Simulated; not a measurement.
# In, a composed functional: a self-consistent calculation at fixed positions

Program: an electronic-structure code (development build), plane waves with its own PAW datasets. The cell matches entry 9012375 of the Crystallography Open Database, at 1.012 times its volume per atom.

## Input

Lengths are in Å, energies in eV and positions fractional. Keys for the starting density, mixing and convergence are left out.

```yaml
crystal:
  lattice:
    - [-2.30429642, 2.30429642, 2.47900506]
    - [2.30429642, -2.30429642, 2.47900506]
    - [2.30429642, 2.30429642, -2.47900506]
  atoms:
    - { symbol: In, position: [0.0, 0.0, 0.0] }
kpoints:
  mp_grid: { grid: [5, 5, 6], shift: [0.5, 0.5, 0.0] }
magnetization:
  spin_polarized: false
scf:
  occupations: { method: fermi_dirac }
  lower_state_search: "off"
hamiltonian:
  pseudopotentials: { kind: paw }
  xc:
    exchange: { pbe: { weight: 1.0, kappa: 1.154, mu: 0.1894 } }
    correlation: pbe
basis:
  ecutwfc: 420
```

## Result

- Free energy: -5576.0812 eV per cell, -5576.0812 eV per atom (its zero depends on the PAW datasets)
- Energy extrapolated to zero smearing: -5576.0621 eV per cell
- Valence electrons: 13
- k-points at the start of the run: 48
- Spin: not polarised

Electrons near each atom are the smooth valence density's integral over a sphere (radii in Å: In 1.40). The spheres may overlap, only waves up to 11 Å⁻¹ are summed, and the values aren't ionic charges.

| Atom | Electrons |
|---|---|
| In 1 | 11.19 |

Long-wave Fourier components of the smooth valence density, as its integral over the cell times exp(-iG·r), in electrons:

| h k l | d, Å | Re | Im |
|---|---|---|---|
| 0 1 0 | 3.376 | 8.24 | 0.00 |
| 0 1 -1 | 3.376 | 8.22 | 0.00 |
| 1 0 0 | 3.376 | 8.24 | 0.00 |
| 1 0 -1 | 3.376 | 8.22 | 0.00 |
| 0 0 1 | 3.259 | 8.02 | 0.00 |
| 1 -1 0 | 3.259 | 8.02 | 0.00 |
| 1 1 -1 | 2.479 | 6.27 | 0.00 |
| 1 -1 1 | 2.304 | 5.78 | 0.00 |
| 1 -1 -1 | 2.304 | 5.78 | 0.00 |
| 0 2 -1 | 1.973 | 4.70 | 0.00 |
| 1 1 0 | 1.973 | 4.71 | 0.00 |
| 1 1 -2 | 1.973 | 4.70 | 0.00 |
| 2 0 -1 | 1.973 | 4.70 | 0.00 |
| 0 1 1 | 1.903 | 4.45 | 0.00 |

This state isn't known to be the ground state.
